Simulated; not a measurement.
# H3MgKYOs2Si2, PBE: a self-consistent calculation at fixed positions

Program: an electronic-structure code (development build), plane waves with its own PAW datasets. The cell is a stack of two films. It was generated, and needn't be a real material.

## Input

Lengths are in Å, energies in eV and positions fractional. Keys for the starting density, mixing and convergence are left out.

```yaml
crystal:
  lattice:
    - [3.991374, 0.00157, 0.004171]
    - [0.00157, 4.009084, 0.000691]
    - [0.009672, 0.001604, 9.309092]
  atoms:
    - { symbol: H, position: [0.945798, 0.88479, 0.09624] }
    - { symbol: H, position: [0.96423, 0.424587, 0.310783] }
    - { symbol: H, position: [0.443403, 0.425973, 0.11642] }
    - { symbol: Mg, position: [0.94303, 0.410187, 0.099035] }
    - { symbol: K, position: [0.447206, 0.901257, 0.310934] }
    - { symbol: "Y", position: [0.916393, 0.608558, 0.783064] }
    - { symbol: Os, position: [0.423247, 0.615142, 0.524119] }
    - { symbol: Os, position: [0.916164, 0.060458, 0.520379] }
    - { symbol: Si, position: [0.446702, 0.097948, 0.934995] }
    - { symbol: Si, position: [0.37303, 0.054303, 0.645034] }
kpoints:
  mp_grid: { grid: [5, 5, 2], shift: [0.0, 0.0, 0.5] }
magnetization:
  spin_polarized: false
scf:
  occupations: { method: fermi_dirac }
  lower_state_search: "off"
hamiltonian:
  pseudopotentials: { kind: paw }
  xc: pbe
basis:
  ecutwfc: 420
```

## Result

- Free energy: -31392.9150 eV per cell, -3139.2915 eV per atom (its zero depends on the PAW datasets)
- Energy extrapolated to zero smearing: -31392.8111 eV per cell
- Valence electrons: 73
- k-points at the start of the run: 25
- Spin: not polarised

Electrons near each atom are the smooth valence density's integral over a sphere (radii in Å: H 0.66, Mg 1.40, K 1.40, Y 1.40, Os 1.40, Si 1.40). The spheres may overlap, only waves up to 11 Å⁻¹ are summed, and the values aren't ionic charges.

| Atom | Electrons |
|---|---|
| H 1 | 0.63 |
| H 2 | 0.58 |
| H 3 | 0.63 |
| Mg 4 | 9.08 |
| K 5 | 8.31 |
| Y 6 | 8.90 |
| Os 7 | 15.25 |
| Os 8 | 15.08 |
| Si 9 | 3.08 |
| Si 10 | 4.70 |

Long-wave Fourier components of the smooth valence density, as its integral over the cell times exp(-iG·r), in electrons:

| h k l | d, Å | Re | Im |
|---|---|---|---|
| 0 0 1 | 9.309 | -20.9 | 2.82 |
| 0 0 2 | 4.654 | 15.5 | -8.81 |
| 0 1 0 | 4.009 | -2.30 | 5.18 |
| 1 0 0 | 3.991 | 4.82 | 2.72 |
| 0 1 1 | 3.683 | -12.8 | -10.1 |
| 0 1 -1 | 3.682 | -6.43 | -4.40 |
| 1 0 1 | 3.671 | 6.33 | 7.30 |
| 1 0 -1 | 3.666 | 10.3 | -0.56 |
| 0 0 3 | 3.103 | -16.1 | -0.61 |
| 0 1 2 | 3.038 | -3.85 | 2.26 |
| 0 1 -2 | 3.037 | 6.97 | -9.89 |
| 1 0 2 | 3.033 | 2.09 | -7.07 |
| 1 0 -2 | 3.027 | -1.24 | 6.74 |
| 1 1 0 | 2.830 | 3.76 | -9.01 |

This state isn't known to be the ground state.
